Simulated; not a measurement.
# FeO3Ba, a composed functional: a self-consistent calculation at fixed positions

Program: an electronic-structure code (development build), plane waves with its own PAW datasets. The cell matches entry 4124844 of the Crystallography Open Database, at 0.979 times its volume per atom.

## Input

Lengths are in Å, energies in eV and positions fractional. Keys for the starting density, mixing and convergence are left out.

```yaml
crystal:
  lattice:
    - [3.99164, 0.0, 0.0]
    - [0.0, 3.99164, 0.0]
    - [0.0, 0.0, 3.99164]
  atoms:
    - { symbol: Fe, position: [0.5, 0.5, 0.5], spin: 4.0 }
    - { symbol: O, position: [0.5, 0.5, 0.0] }
    - { symbol: O, position: [0.0, 0.5, 0.5] }
    - { symbol: O, position: [0.5, 0.0, 0.5] }
    - { symbol: Ba, position: [0.0, 0.0, 0.0] }
kpoints:
  mp_grid: { grid: [3, 3, 3], shift: [0, 0, 0] }
magnetization:
  spin_polarized: true
scf:
  occupations: { method: fermi_dirac }
hamiltonian:
  pseudopotentials: { kind: paw }
  xc: { preset: r2scan0, exx: 0.05 }
basis:
  ecutwfc: 500
```

## Result

The hybrid ran on the mesh above. Its free energy and density were then corrected to a 5×5×5 mesh, by adding the change that an r2SCAN run showed between the two meshes.

- Free energy: -12158.5189 eV per cell, -2431.7038 eV per atom (its zero depends on the PAW datasets)
- Valence electrons: 44
- k-points at the start of the run: 4
- Spin: collinear
- Total spin moment of the cell: about 4.0 μB

Electrons near each atom are the smooth valence density's integral over a sphere (radii in Å: Fe 1.40, O 0.95, Ba 1.40). The spheres may overlap, only waves up to 11 Å⁻¹ are summed, and the values aren't ionic charges. The spin moments are the program's own, from other spheres that don't overlap.

| Atom | Electrons | Spin moment, μB |
|---|---|---|
| Fe 1 | 15.88 | 3.45 |
| O 2 | 5.67 | 0.07 |
| O 3 | 5.67 | 0.07 |
| O 4 | 5.67 | 0.07 |
| Ba 5 | 7.42 | 0.01 |

Long-wave Fourier components of the smooth valence density, as its integral over the cell times exp(-iG·r), in electrons:

| h k l | d, Å | Re | Im |
|---|---|---|---|
| 0 0 1 | 3.992 | -12.6 | 0.00 |
| 0 1 0 | 3.992 | -12.6 | 0.00 |
| 1 0 0 | 3.992 | -12.6 | 0.00 |
| 0 1 1 | 2.822 | 9.41 | 0.00 |
| 0 1 -1 | 2.822 | 9.41 | 0.00 |
| 1 0 1 | 2.822 | 9.41 | 0.00 |
| 1 0 -1 | 2.822 | 9.41 | 0.00 |
| 1 1 0 | 2.822 | 9.41 | 0.00 |
| 1 -1 0 | 2.822 | 9.41 | 0.00 |
| 1 1 1 | 2.305 | 3.21 | 0.00 |
| 1 1 -1 | 2.305 | 3.21 | 0.00 |
| 1 -1 1 | 2.305 | 3.21 | 0.00 |
| 1 -1 -1 | 2.305 | 3.21 | 0.00 |
| 0 0 2 | 1.996 | 18.2 | 0.00 |

This state isn't known to be the ground state. A hybrid can settle in a wrong state on a partly filled d or f shell, so these values are doubtful.
